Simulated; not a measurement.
# Ag4In2La2, a composed functional: a self-consistent calculation at fixed positions

Program: an electronic-structure code (development build), plane waves with its own PAW datasets. The cell is disordered. It was generated, and needn't be a real material.

## Input

Lengths are in Å, energies in eV and positions fractional. Keys for the starting density, mixing and convergence are left out.

```yaml
crystal:
  lattice:
    - [5.916715, 0.750946, 0.028571]
    - [-0.516108, 5.770682, -0.740978]
    - [-1.039948, -0.442171, 5.821774]
  atoms:
    - { symbol: Ag, position: [0.395986, 0.041698, 0.135198] }
    - { symbol: Ag, position: [0.614866, 0.511149, 0.278841] }
    - { symbol: Ag, position: [0.157436, 0.223751, 0.765261] }
    - { symbol: Ag, position: [0.709117, 0.056158, 0.742344] }
    - { symbol: In, position: [0.837183, 0.581155, 0.750271] }
    - { symbol: In, position: [0.056001, 0.437167, 0.185914] }
    - { symbol: La, position: [0.918817, 0.959521, 0.279582] }
    - { symbol: La, position: [0.318103, 0.691765, 0.661575] }
kpoints:
  mp_grid: { grid: [3, 3, 3], shift: [0.0, 0.5, 0.0] }
magnetization:
  spin_polarized: false
scf:
  occupations: { method: fermi_dirac }
  lower_state_search: "off"
hamiltonian:
  pseudopotentials: { kind: paw }
  xc: { exchange: r2scan, correlation: pbe }
basis:
  ecutwfc: 500
```

## Result

- Free energy: -54164.9525 eV per cell, -6770.6191 eV per atom (its zero depends on the PAW datasets)
- Energy extrapolated to zero smearing: -54164.8918 eV per cell
- Valence electrons: 124
- k-points at the start of the run: 14
- Spin: not polarised

Electrons near each atom are the smooth valence density's integral over a sphere (radii in Å: Ag 1.40, In 1.40, La 1.40). The spheres may overlap, only waves up to 11 Å⁻¹ are summed, and the values aren't ionic charges.

| Atom | Electrons |
|---|---|
| Ag 1 | 18.05 |
| Ag 2 | 18.04 |
| Ag 3 | 18.17 |
| Ag 4 | 18.02 |
| In 5 | 11.57 |
| In 6 | 11.61 |
| La 7 | 8.24 |
| La 8 | 8.25 |

Long-wave Fourier components of the smooth valence density, as the integral over the cell of the density times exp(-iG·r), in electrons:

| h k l | d, Å | Re | Im |
|---|---|---|---|
| 1 0 0 | 5.868 | -1.38 | 5.32 |
| 0 1 0 | 5.743 | 3.21 | -15.0 |
| 0 0 1 | 5.740 | 7.50 | 4.16 |
| 1 0 -1 | 4.518 | 1.44 | -22.9 |
| 0 1 -1 | 4.481 | 2.01 | -21.8 |
| 1 1 0 | 4.112 | -20.4 | -13.0 |
| 1 -1 0 | 4.097 | 2.26 | 0.16 |
| 1 1 -1 | 3.829 | -8.17 | 3.91 |
| 1 0 1 | 3.786 | -3.93 | 5.44 |
| 0 1 1 | 3.739 | 15.2 | 4.65 |
| 1 -1 1 | 3.344 | -28.4 | -7.14 |
| 1 -1 -1 | 3.326 | 13.6 | -3.73 |
| 1 1 1 | 3.005 | -26.0 | -10.6 |
| 2 0 0 | 2.934 | -9.05 | -10.1 |

This state isn't known to be the ground state.
